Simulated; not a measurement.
# GeRbI3, B3LYP: a self-consistent calculation at fixed positions

Program: an electronic-structure code (development build), plane waves with its own PAW datasets. The cell is strained, with displaced atoms. It was generated, and needn't be a real material.

## Input

Lengths are in Å, energies in eV and positions fractional. Keys for the starting density, mixing and convergence are left out.

```yaml
crystal:
  lattice:
    - [6.039955, -0.020969, 0.017584]
    - [-0.020969, 5.975968, -0.007394]
    - [0.017584, -0.007394, 5.993714]
  atoms:
    - { symbol: Ge, position: [0.038933, 0.996485, 0.027381] }
    - { symbol: Rb, position: [0.484927, 0.478933, 0.508092] }
    - { symbol: I, position: [0.538294, 0.000326, 0.979333] }
    - { symbol: I, position: [0.031951, 0.479201, 0.990257] }
    - { symbol: I, position: [0.022537, 0.997281, 0.52918] }
kpoints:
  mp_grid: { grid: [2, 2, 2], shift: [0, 0, 0] }
magnetization:
  spin_polarized: false
scf:
  occupations: { method: gaussian, width: 0.1113 }
hamiltonian:
  pseudopotentials: { kind: paw }
  xc: b3lyp
basis:
  ecutwfc: 420
```

## Result

The hybrid ran on the mesh above. Its free energy and density were then corrected to a 3×3×3 mesh, by adding the change that a BLYP run showed between the two meshes.

- Free energy: -30172.5498 eV per cell, -6034.5100 eV per atom (its zero depends on the PAW datasets)
- Valence electrons: 74
- k-points at the start of the run: 8
- Spin: not polarised

Electrons near each atom are the smooth valence density's integral over a sphere (radii in Å: Ge 1.40, Rb 1.40, I 1.40). The spheres may overlap, only waves up to 11 Å⁻¹ are summed, and the values aren't ionic charges.

| Atom | Electrons |
|---|---|
| Ge 1 | 12.40 |
| Rb 2 | 7.41 |
| I 3 | 15.12 |
| I 4 | 15.13 |
| I 5 | 15.11 |

Long-wave Fourier components of the smooth valence density, as the integral over the cell of the density times exp(-iG·r), in electrons:

| h k l | d, Å | Re | Im |
|---|---|---|---|
| 1 0 0 | 6.040 | 19.7 | -5.17 |
| 0 0 1 | 5.994 | 20.0 | 3.74 |
| 0 1 0 | 5.976 | 20.2 | -2.35 |
| 1 0 1 | 4.267 | 3.66 | -0.51 |
| 1 -1 0 | 4.263 | 4.47 | 2.07 |
| 1 0 -1 | 4.242 | 4.33 | 0.85 |
| 0 1 -1 | 4.237 | 3.83 | -1.92 |
| 1 1 0 | 4.233 | 3.84 | 1.26 |
| 0 1 1 | 4.227 | 4.13 | 0.10 |
| 1 -1 1 | 3.483 | -28.6 | 4.18 |
| 1 -1 -1 | 3.464 | -27.1 | 7.12 |
| 1 1 1 | 3.462 | -28.7 | 0.01 |
| 1 1 -1 | 3.454 | -27.5 | 3.07 |
| 2 0 0 | 3.020 | 40.8 | -15.3 |

This state isn't known to be the ground state.
